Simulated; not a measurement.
# SbFe2Na3O6, PBE: a self-consistent calculation at fixed positions

Program: an electronic-structure code (development build), plane waves with its own PAW datasets. The cell is strained, with displaced atoms. It was generated, and needn't be a real material.

## Input

Lengths are in Å, energies in eV and positions fractional. Keys for the starting density, mixing and convergence are left out.

```yaml
crystal:
  lattice:
    - [2.55241, 4.638747, 0.054609]
    - [2.666986, -4.704955, -0.049477]
    - [1.739937, -0.082801, -5.498742]
  atoms:
    - { symbol: Sb, position: [0.972907, 0.981224, 0.004195] }
    - { symbol: Fe, position: [0.683227, 0.329082, 0.007754] }
    - { symbol: Fe, position: [0.33098, 0.657351, 0.002376] }
    - { symbol: Na, position: [0.49619, 0.508567, 0.490462] }
    - { symbol: Na, position: [0.836657, 0.15237, 0.508898] }
    - { symbol: Na, position: [0.184335, 0.847347, 0.4902] }
    - { symbol: O, position: [0.612659, 0.936354, 0.211455] }
    - { symbol: O, position: [0.087295, 0.374553, 0.788512] }
    - { symbol: O, position: [0.376828, 0.064766, 0.79605] }
    - { symbol: O, position: [0.984407, 0.644822, 0.201184] }
    - { symbol: O, position: [0.746461, 0.741055, 0.798545] }
    - { symbol: O, position: [0.207815, 0.238477, 0.200217] }
kpoints:
  mp_grid: { grid: [4, 4, 4], shift: [0.0, 0.5, 0.5] }
magnetization:
  spin_polarized: true
scf:
  occupations: { method: fermi_dirac, width: 0.0528 }
hamiltonian:
  pseudopotentials: { kind: paw }
  xc: pbe
basis:
  ecutwfc: 420
```

## Result

- Free energy: -23309.9789 eV per cell, -1942.4982 eV per atom (its zero depends on the PAW datasets)
- Energy extrapolated to zero smearing: -23309.9629 eV per cell
- Valence electrons: 110
- k-points at the start of the run: 32
- Spin: collinear
- Total spin moment of the cell: about 8.0 μB

Electrons near each atom are the smooth valence density's integral over a sphere (radii in Å: Sb 1.40, Fe 1.40, Na 1.40, O 0.95). The spheres may overlap, only waves up to 11 Å⁻¹ are summed, and the values aren't ionic charges. The spin moments are the program's own, from other spheres that don't overlap.

| Atom | Electrons | Spin moment, μB |
|---|---|---|
| Sb 1 | 14.04 | -0.01 |
| Fe 2 | 15.39 | 3.28 |
| Fe 3 | 15.69 | 3.34 |
| Na 4 | 8.48 | 0.00 |
| Na 5 | 8.54 | 0.00 |
| Na 6 | 8.52 | 0.00 |
| O 7 | 5.75 | 0.11 |
| O 8 | 5.73 | 0.12 |
| O 9 | 5.68 | 0.12 |
| O 10 | 5.73 | 0.11 |
| O 11 | 5.75 | 0.10 |
| O 12 | 5.75 | 0.12 |

Long-wave Fourier components of the smooth valence density, as its integral over the cell times exp(-iG·r), in electrons:

| h k l | d, Å | Re | Im |
|---|---|---|---|
| 0 0 1 | 5.499 | 26.0 | -1.66 |
| 1 -1 0 | 4.670 | -0.41 | 4.29 |
| 0 1 0 | 4.424 | 1.41 | 1.45 |
| 1 0 0 | 4.362 | 1.72 | -0.64 |
| 0 1 1 | 4.037 | -1.23 | -0.17 |
| 1 0 1 | 3.936 | 0.26 | 0.98 |
| 1 -1 -1 | 3.599 | -3.15 | -1.08 |
| 1 -1 1 | 3.521 | -2.99 | 2.17 |
| 1 0 -1 | 3.061 | 0.04 | 2.97 |
| 0 1 -1 | 3.058 | -5.15 | 0.92 |
| 0 0 2 | 2.750 | 27.1 | -1.15 |
| 0 1 2 | 2.695 | -5.81 | 0.34 |
| 1 -2 0 | 2.660 | 5.40 | -2.87 |
| 1 0 2 | 2.648 | -2.77 | 0.52 |

This state isn't known to be the ground state.
